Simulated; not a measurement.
# S2, PBE: a self-consistent calculation at fixed positions

Program: an electronic-structure code (development build), plane waves with its own PAW datasets. The system is an isolated atom, molecule or cluster in a periodic box.

## Input

Lengths are in Å, energies in eV and positions fractional. Keys for the starting density, mixing and convergence are left out.

```yaml
crystal:
  lattice:
    - [10.367688, 0.0, 0.0]
    - [0.0, 12.726918, 0.0]
    - [0.0, 0.0, 10.076772]
  atoms:
    - { symbol: S, position: [0.459384738, 0.38161698, 0.535992], spin: 1.0 }
    - { symbol: S, position: [0.540615262, 0.61838302, 0.464008], spin: 1.0 }
kpoints:
  mp_grid: { grid: [1, 1, 1], shift: [0.0, 0.0, 0.0] }
magnetization:
  spin_polarized: true
scf:
  occupations: { method: fermi_dirac }
hamiltonian:
  pseudopotentials: { kind: paw }
  xc: pbe
basis:
  ecutwfc: 420
```

## Result

- Free energy: -1798.6810 eV per cell, -899.3405 eV per atom (its zero depends on the PAW datasets)
- Energy extrapolated to zero smearing: -1798.6022 eV per cell
- Valence electrons: 12
- k-points at the start of the run: 1
- Spin: collinear
- Total spin moment of the cell: about 4.0 μB

Electrons near each atom are the smooth valence density's integral over a sphere (radii in Å: S 1.32). The spheres may overlap, only waves up to 11 Å⁻¹ are summed, and the values aren't ionic charges. The spin moments are the program's own, from other spheres that don't overlap.

| Atom | Electrons | Spin moment, μB |
|---|---|---|
| S 1 | 4.70 | 1.69 |
| S 2 | 4.70 | 1.69 |

Long-wave Fourier components of the smooth valence density, as its integral over the cell times exp(-iG·r), in electrons:

| h k l | d, Å | Re | Im |
|---|---|---|---|
| 0 1 0 | 12.727 | -8.39 | 0.00 |
| 1 0 0 | 10.368 | -10.8 | 0.00 |
| 0 0 1 | 10.077 | -10.8 | 0.00 |
| 1 1 0 | 8.038 | 5.72 | 0.00 |
| 1 -1 0 | 8.038 | 9.34 | 0.00 |
| 0 1 1 | 7.900 | 9.15 | 0.00 |
| 0 1 -1 | 7.900 | 5.95 | 0.00 |
| 1 0 1 | 7.226 | 10.3 | 0.00 |
| 1 0 -1 | 7.226 | 9.11 | 0.00 |
| 0 2 0 | 6.364 | 0.84 | 0.00 |
| 1 1 1 | 6.284 | -7.00 | 0.00 |
| 1 1 -1 | 6.284 | -3.32 | 0.00 |
| 1 -1 1 | 6.284 | -7.38 | 0.00 |
| 1 -1 -1 | 6.284 | -9.45 | 0.00 |

This state isn't known to be the ground state.
